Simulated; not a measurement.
# Al2DyPd2, r2SCAN: a self-consistent calculation at fixed positions

Program: an electronic-structure code (development build), plane waves with its own PAW datasets. The cell is a known structure type with other elements put in, at an estimated volume. It was generated, and needn't be a real material.

## Input

Lengths are in Å, energies in eV and positions fractional. Keys for the starting density, mixing and convergence are left out.

```yaml
crystal:
  lattice:
    - [0.0, 3.996081, 0.0]
    - [3.996081, 0.0, 0.0]
    - [1.99804, 1.99804, -4.807992]
  atoms:
    - { symbol: Al, position: [0.39, 0.39, 0.22] }
    - { symbol: Al, position: [0.61, 0.61, 0.78] }
    - { symbol: Dy, position: [0.0, 0.0, 0.0] }
    - { symbol: Pd, position: [0.75, 0.25, 0.5] }
    - { symbol: Pd, position: [0.25, 0.75, 0.5] }
kpoints:
  mp_grid: { grid: [5, 5, 4], shift: [0.5, 0.5, 0.0] }
magnetization:
  spin_polarized: false
scf:
  occupations: { method: fermi_dirac }
  lower_state_search: standard
hamiltonian:
  pseudopotentials: { kind: paw }
  xc: r2scan
basis:
  ecutwfc: 500
```

## Result

- Free energy: -25668.0250 eV per cell, -5133.6050 eV per atom (its zero depends on the PAW datasets)
- Energy extrapolated to zero smearing: -25667.8542 eV per cell
- Valence electrons: 62
- k-points at the start of the run: 51 (the crystal's symmetry wasn't imposed)
- Spin: not polarised

Electrons near each atom are the smooth valence density's integral over a sphere (radii in Å: Al 1.40, Dy 1.40, Pd 1.40). The spheres may overlap, only waves up to 11 Å⁻¹ are summed, and the values aren't ionic charges.

| Atom | Electrons |
|---|---|
| Al 1 | 2.97 |
| Al 2 | 2.97 |
| Dy 3 | 17.94 |
| Pd 4 | 17.74 |
| Pd 5 | 17.74 |

Long-wave Fourier components of the smooth valence density, as its integral over the cell times exp(-iG·r), in electrons:

| h k l | d, Å | Re | Im |
|---|---|---|---|
| 0 0 1 | 4.808 | -13.2 | 0.00 |
| 0 1 0 | 3.690 | 12.7 | 0.00 |
| 1 0 0 | 3.690 | 12.7 | 0.00 |
| 0 1 1 | 3.690 | 12.7 | 0.00 |
| 1 0 1 | 3.690 | 12.7 | 0.00 |
| 1 -1 0 | 2.826 | -9.34 | 0.00 |
| 1 1 1 | 2.826 | -9.36 | 0.00 |
| 0 1 -1 | 2.500 | 11.0 | 0.00 |
| 1 0 -1 | 2.500 | 11.0 | 0.00 |
| 0 1 2 | 2.500 | 11.0 | 0.00 |
| 1 0 2 | 2.500 | 11.0 | 0.00 |
| 1 1 0 | 2.436 | 29.8 | 0.00 |
| 1 -1 1 | 2.436 | 29.8 | 0.00 |
| 1 -1 -1 | 2.436 | 29.8 | 0.00 |

This state isn't known to be the ground state.
